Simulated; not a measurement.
# AlBaF6, LDA with spin-orbit coupling: a self-consistent calculation at fixed positions

Program: an electronic-structure code (development build), plane waves with its own PAW datasets. The cell is a known structure type with other elements put in, at an estimated volume. It was generated, and needn't be a real material.

## Input

Lengths are in Å, energies in eV and positions fractional. Keys for the starting density, mixing and convergence are left out.

```yaml
crystal:
  lattice:
    - [4.858691, 0.0, 0.0]
    - [-0.677883, 4.81117, 0.0]
    - [-0.677883, -0.780086, 4.747504]
  atoms:
    - { symbol: Al, position: [0.0, 0.0, 0.0] }
    - { symbol: Ba, position: [0.5, 0.5, 0.5] }
    - { symbol: F, position: [0.741, 0.741, 0.086] }
    - { symbol: F, position: [0.086, 0.741, 0.741] }
    - { symbol: F, position: [0.741, 0.086, 0.741] }
    - { symbol: F, position: [0.259, 0.259, 0.914] }
    - { symbol: F, position: [0.259, 0.914, 0.259] }
    - { symbol: F, position: [0.914, 0.259, 0.259] }
kpoints:
  mp_grid: { grid: [4, 4, 4], shift: [0.5, 0.5, 0.5] }
magnetization:
  noncollinear: true
  spin_orbit: true
scf:
  occupations: { method: fermi_dirac }
hamiltonian:
  pseudopotentials: { kind: paw_fr }
  xc: lda
basis:
  ecutwfc: 420
```

## Result

- Free energy: -11068.7830 eV per cell, -1383.5979 eV per atom (its zero depends on the PAW datasets)
- Energy extrapolated to zero smearing: -11068.6750 eV per cell
- Valence electrons: 55
- k-points at the start of the run: 10
- Spin: spinor wavefunctions, with every site's spin moment under 0.01 μB

Electrons near each atom are the smooth valence density's integral over a sphere (radii in Å: Al 1.40, Ba 1.40, F 0.96). The spheres may overlap, only waves up to 11 Å⁻¹ are summed, and the values aren't ionic charges.

| Atom | Electrons |
|---|---|
| Al 1 | 5.13 |
| Ba 2 | 7.28 |
| F 3 | 6.67 |
| F 4 | 6.67 |
| F 5 | 6.67 |
| F 6 | 6.67 |
| F 7 | 6.67 |
| F 8 | 6.67 |

Long-wave Fourier components of the smooth valence density, as its integral over the cell times exp(-iG·r), in electrons:

| h k l | d, Å | Re | Im |
|---|---|---|---|
| 1 0 0 | 4.747 | 4.78 | 0.00 |
| 0 1 0 | 4.747 | 4.78 | 0.00 |
| 0 0 1 | 4.747 | 4.78 | 0.00 |
| 0 1 -1 | 3.667 | 3.97 | 0.00 |
| 1 0 -1 | 3.667 | 3.97 | 0.00 |
| 1 -1 0 | 3.667 | 3.97 | 0.00 |
| 0 1 1 | 3.114 | 3.45 | 0.00 |
| 1 1 0 | 3.114 | 3.45 | 0.00 |
| 1 0 1 | 3.114 | 3.45 | 0.00 |
| 1 1 -1 | 2.902 | 7.00 | 0.00 |
| 1 -1 1 | 2.902 | 7.00 | 0.00 |
| 1 -1 -1 | 2.902 | 7.00 | 0.00 |
| 1 1 1 | 2.382 | -27.4 | 0.00 |
| 2 0 0 | 2.374 | -12.1 | 0.00 |

This state isn't known to be the ground state.
